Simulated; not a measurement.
# Bi4Fe4O12, PBE +U: a self-consistent calculation at fixed positions

Program: an electronic-structure code (development build), plane waves with its own PAW datasets. The cell matches entry 4501315 of the Crystallography Open Database, at 0.962 times its volume per atom.

## Input

Lengths are in Å, energies in eV and positions fractional. Keys for the starting density, mixing and convergence are left out.

```yaml
crystal:
  lattice:
    - [2.74554026, 1.58513435, 4.55164038]
    - [-2.74554026, 1.58513435, 4.55164038]
    - [0.0, -6.34055713, 9.10328076]
  atoms:
    - { symbol: Bi, position: [0.0006, 0.0006, 0.0003] }
    - { symbol: Bi, position: [0.0006, 0.0006, 0.5003] }
    - { symbol: Bi, position: [0.5006, 0.5006, 0.2503] }
    - { symbol: Bi, position: [0.5006, 0.5006, 0.7503] }
    - { symbol: Fe, position: [0.2207, 0.2207, 0.11035] }
    - { symbol: Fe, position: [0.2207, 0.2207, 0.61035] }
    - { symbol: Fe, position: [0.7207, 0.7207, 0.36035] }
    - { symbol: Fe, position: [0.7207, 0.7207, 0.86035] }
    - { symbol: O, position: [0.4017, 0.5261, 0.468] }
    - { symbol: O, position: [0.4017, 0.5261, 0.968] }
    - { symbol: O, position: [0.936, 0.4017, 0.26305] }
    - { symbol: O, position: [0.936, 0.4017, 0.76305] }
    - { symbol: O, position: [0.5261, 0.936, 0.20085] }
    - { symbol: O, position: [0.5261, 0.936, 0.70085] }
    - { symbol: O, position: [0.436, 0.0261, 0.45085] }
    - { symbol: O, position: [0.436, 0.0261, 0.95085] }
    - { symbol: O, position: [0.0261, 0.9017, 0.218] }
    - { symbol: O, position: [0.0261, 0.9017, 0.718] }
    - { symbol: O, position: [0.9017, 0.436, 0.01305] }
    - { symbol: O, position: [0.9017, 0.436, 0.51305] }
kpoints:
  mp_grid: { grid: [4, 4, 2], shift: [0.0, 0.0, 0.5] }
magnetization:
  spin_polarized: true
scf:
  occupations: { method: methfessel_paxton, width: 0.0359 }
hamiltonian:
  pseudopotentials: { kind: paw }
  xc: pbe
  hubbard:
    projectors: all-electron-ortho-atomic
    sites: [{ species: Fe, l: d, u: 2.85, j: 0.48 }]
basis:
  ecutwfc: 420
```

## Result

- Free energy: -74307.0496 eV per cell, -3715.3525 eV per atom (its zero depends on the PAW datasets)
- Energy extrapolated to zero smearing: -74307.0496 eV per cell
- Valence electrons: 196
- k-points at the start of the run: 16 (the crystal's symmetry wasn't imposed)
- Spin: collinear
- Total spin moment of the cell: about 0.0 μB

Electrons near each atom are the smooth valence density's integral over a sphere (radii in Å: Bi 1.40, Fe 1.40, O 0.95). The spheres may overlap, only waves up to 11 Å⁻¹ are summed, and the values aren't ionic charges. The spin moments are the program's own, from other spheres that don't overlap.

| Atom | Electrons | Spin moment, μB |
|---|---|---|
| Bi 1 | 12.71 | 0.00 |
| Bi 2 | 12.71 | 0.00 |
| Bi 3 | 12.71 | 0.00 |
| Bi 4 | 12.71 | 0.00 |
| Fe 5 | 16.12 | -3.67 |
| Fe 6 | 16.12 | -3.67 |
| Fe 7 | 16.12 | 3.67 |
| Fe 8 | 16.12 | 3.67 |
| O 9 | 5.72 | -0.04 |
| O 10 | 5.72 | -0.04 |
| O 11 | 5.72 | -0.04 |
| O 12 | 5.72 | -0.04 |
| O 13 | 5.72 | -0.04 |
| O 14 | 5.72 | -0.04 |
| O 15 | 5.72 | 0.04 |
| O 16 | 5.72 | 0.04 |
| O 17 | 5.72 | 0.04 |
| O 18 | 5.72 | 0.04 |
| O 19 | 5.72 | 0.04 |
| O 20 | 5.72 | 0.04 |

Long-wave Fourier components of the smooth valence density, as its integral over the cell times exp(-iG·r), in electrons:

| h k l | d, Å | Re | Im |
|---|---|---|---|
| 0 1 2 | 3.902 | -20.1 | -31.7 |
| 1 0 2 | 3.902 | -20.1 | -31.7 |
| 1 1 0 | 3.902 | -20.1 | -31.7 |
| 1 1 4 | 2.773 | 51.0 | 17.0 |
| 1 2 2 | 2.773 | 51.0 | 17.0 |
| 2 1 2 | 2.773 | 51.0 | 17.0 |
| 1 -1 0 | 2.745 | 52.2 | 0.00 |
| 0 1 -2 | 2.745 | 52.2 | 0.00 |
| 1 0 -2 | 2.745 | 52.2 | 0.00 |
| 0 1 4 | 2.351 | -16.3 | 14.0 |
| 1 0 4 | 2.351 | 16.3 | -14.0 |
| 0 2 2 | 2.351 | 16.3 | -14.0 |
| 2 0 2 | 2.351 | -16.3 | 14.0 |
| 1 2 0 | 2.351 | -16.3 | 14.0 |

This state isn't known to be the ground state.
